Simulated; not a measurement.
# TeClSe3Mn3, PBE with spin-orbit coupling: a self-consistent calculation at fixed positions

Program: an electronic-structure code (development build), plane waves with its own PAW datasets. The cell is a known structure type with other elements put in, at an estimated volume. It was generated, and needn't be a real material.

## Input

Lengths are in Å, energies in eV and positions fractional. Keys for the starting density, mixing and convergence are left out.

```yaml
crystal:
  lattice:
    - [3.79206808, 2.18935365, 3.57209611]
    - [-3.79206808, 2.18935365, 3.57209611]
    - [0.0, -4.37870729, 3.57209611]
  atoms:
    - { symbol: Te, position: [0.25, 0.25, 0.25] }
    - { symbol: Cl, position: [0.5705, 0.5705, 0.5705] }
    - { symbol: Se, position: [0.97437, 0.46562, 0.97437] }
    - { symbol: Se, position: [0.97437, 0.97437, 0.46562] }
    - { symbol: Se, position: [0.46562, 0.97437, 0.97437] }
    - { symbol: Mn, position: [0.76984, 0.19811, 0.76984], spin: 4.5, spin_axis: [0.0, -0.77487, 0.63213] }
    - { symbol: Mn, position: [0.76984, 0.76984, 0.19811], spin: 4.5, spin_axis: [0.0, -0.77487, 0.63213] }
    - { symbol: Mn, position: [0.19811, 0.76984, 0.76984], spin: 4.5, spin_axis: [0.0, -0.77487, 0.63213] }
kpoints:
  mp_grid: { grid: [3, 3, 3], shift: [0.5, 0.5, 0.5] }
magnetization:
  noncollinear: true
  spin_orbit: true
scf:
  occupations: { method: fermi_dirac, width: 0.0141 }
hamiltonian:
  pseudopotentials: { kind: paw_fr }
  xc: pbe
basis:
  ecutwfc: 420
```

## Result

- Free energy: -36166.4310 eV per cell, -4520.8039 eV per atom (its zero depends on the PAW datasets)
- Energy extrapolated to zero smearing: -36166.4300 eV per cell
- Valence electrons: 116
- k-points at the start of the run: 15
- Spin: spinor wavefunctions
- Total spin moment of the cell: about (0.0, 0.0, 12.0) μB

Electrons near each atom are the smooth valence density's integral over a sphere (radii in Å: Te 1.40, Cl 1.28, Se 1.40, Mn 1.40). The spheres may overlap, only waves up to 11 Å⁻¹ are summed, and the values aren't ionic charges. The spin moments are the program's own, under a smooth weight round each atom that overlaps its neighbours', so an atom can show some of a neighbour's spin and they needn't add up to the total.

| Atom | Electrons | Spin moment (x, y, z), μB |
|---|---|---|
| Te 1 | 14.25 | 0.00, 0.00, -0.12 |
| Cl 2 | 6.26 | 0.00, 0.00, 0.14 |
| Se 3 | 15.36 | 0.00, 0.00, 0.09 |
| Se 4 | 15.36 | 0.00, 0.00, 0.09 |
| Se 5 | 15.36 | 0.00, 0.00, 0.09 |
| Mn 6 | 14.34 | -0.04, 0.02, 3.59 |
| Mn 7 | 14.34 | 0.00, -0.05, 3.59 |
| Mn 8 | 14.34 | 0.04, 0.02, 3.59 |

Long-wave Fourier components of the smooth valence density, as its integral over the cell times exp(-iG·r), in electrons:

| h k l | d, Å | Re | Im |
|---|---|---|---|
| 0 0 1 | 5.600 | 16.4 | 4.41 |
| 1 0 0 | 5.600 | 16.4 | 4.41 |
| 0 1 0 | 5.600 | 16.4 | 4.41 |
| 1 1 0 | 4.152 | -8.27 | -1.24 |
| 1 0 1 | 4.152 | -8.27 | -1.24 |
| 0 1 1 | 4.152 | -8.27 | -1.24 |
| 1 0 -1 | 3.792 | -5.94 | 0.00 |
| 0 1 -1 | 3.792 | -5.94 | 0.00 |
| 1 -1 0 | 3.792 | -5.94 | 0.00 |
| 1 1 1 | 3.572 | -34.6 | 30.3 |
| 1 1 -1 | 3.140 | -35.3 | -43.1 |
| 1 -1 1 | 3.140 | -35.3 | -43.1 |
| 1 -1 -1 | 3.140 | -35.3 | 43.1 |
| 0 0 2 | 2.800 | -4.72 | 7.40 |

This state isn't known to be the ground state.
